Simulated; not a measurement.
# S8Zr2Cr2, a composed functional: a self-consistent calculation at fixed positions

Program: an electronic-structure code (development build), plane waves with its own PAW datasets. The cell is a known structure type with other elements put in, at an estimated volume. It was generated, and needn't be a real material.

## Input

Lengths are in Å, energies in eV and positions fractional. Keys for the starting density, mixing and convergence are left out.

```yaml
crystal:
  lattice:
    - [-4.114291, 4.114291, 3.612676]
    - [4.114291, -4.114291, 3.612676]
    - [4.114291, 4.114291, -3.612676]
  atoms:
    - { symbol: S, position: [0.632, 0.199, 0.433] }
    - { symbol: S, position: [0.199, 0.266, 0.567] }
    - { symbol: S, position: [0.266, 0.199, 0.067] }
    - { symbol: S, position: [0.199, 0.632, 0.933] }
    - { symbol: S, position: [0.368, 0.801, 0.567] }
    - { symbol: S, position: [0.801, 0.368, 0.067] }
    - { symbol: S, position: [0.734, 0.801, 0.933] }
    - { symbol: S, position: [0.801, 0.734, 0.433] }
    - { symbol: Zr, position: [0.875, 0.125, 0.75] }
    - { symbol: Zr, position: [0.125, 0.875, 0.25] }
    - { symbol: Cr, position: [0.625, 0.375, 0.25] }
    - { symbol: Cr, position: [0.375, 0.625, 0.75] }
kpoints:
  mp_grid: { grid: [4, 4, 3], shift: [0.0, 0.0, 0.0] }
magnetization:
  spin_polarized: false
scf:
  occupations: { method: gaussian, width: 0.021 }
  lower_state_search: "off"
hamiltonian:
  pseudopotentials: { kind: paw }
  xc:
    exchange: { pbe: { weight: 1.0, kappa: 0.761, mu: 0.2329 } }
    correlation: { pbe: { weight: 1.0, beta: 0.0793 } }
basis:
  ecutwfc: 420
```

## Result

- Free energy: -22365.3287 eV per cell, -1863.7774 eV per atom (its zero depends on the PAW datasets)
- Energy extrapolated to zero smearing: -22365.3276 eV per cell
- Valence electrons: 100
- k-points at the start of the run: 17
- Spin: not polarised

Electrons near each atom are the smooth valence density's integral over a sphere (radii in Å: S 1.32, Zr 1.40, Cr 1.40). The spheres may overlap, only waves up to 11 Å⁻¹ are summed, and the values aren't ionic charges.

| Atom | Electrons |
|---|---|
| S 1 | 5.60 |
| S 2 | 5.60 |
| S 3 | 5.60 |
| S 4 | 5.60 |
| S 5 | 5.60 |
| S 6 | 5.60 |
| S 7 | 5.60 |
| S 8 | 5.60 |
| Zr 9 | 9.88 |
| Zr 10 | 9.88 |
| Cr 11 | 15.15 |
| Cr 12 | 15.15 |

Long-wave Fourier components of the smooth valence density, as its integral over the cell times exp(-iG·r), in electrons:

| h k l | d, Å | Re | Im |
|---|---|---|---|
| 0 1 0 | 5.429 | -5.55 | 0.00 |
| 0 1 -1 | 5.429 | 5.55 | 0.00 |
| 1 0 0 | 5.429 | -5.55 | 0.00 |
| 1 0 -1 | 5.429 | -5.55 | 0.00 |
| 1 -1 1 | 4.114 | -42.8 | 0.00 |
| 1 -1 -1 | 4.114 | 42.8 | 0.00 |
| 1 -2 0 | 3.279 | 12.1 | 0.00 |
| 0 1 1 | 3.279 | -12.1 | 0.00 |
| 0 1 -2 | 3.279 | 12.1 | 0.00 |
| 1 0 1 | 3.279 | 12.1 | 0.00 |
| 1 0 -2 | 3.279 | 12.1 | 0.00 |
| 1 -2 1 | 3.279 | 12.1 | 0.00 |
| 2 -1 0 | 3.279 | 12.1 | 0.00 |
| 2 -1 -1 | 3.279 | -12.1 | 0.00 |

This state isn't known to be the ground state.
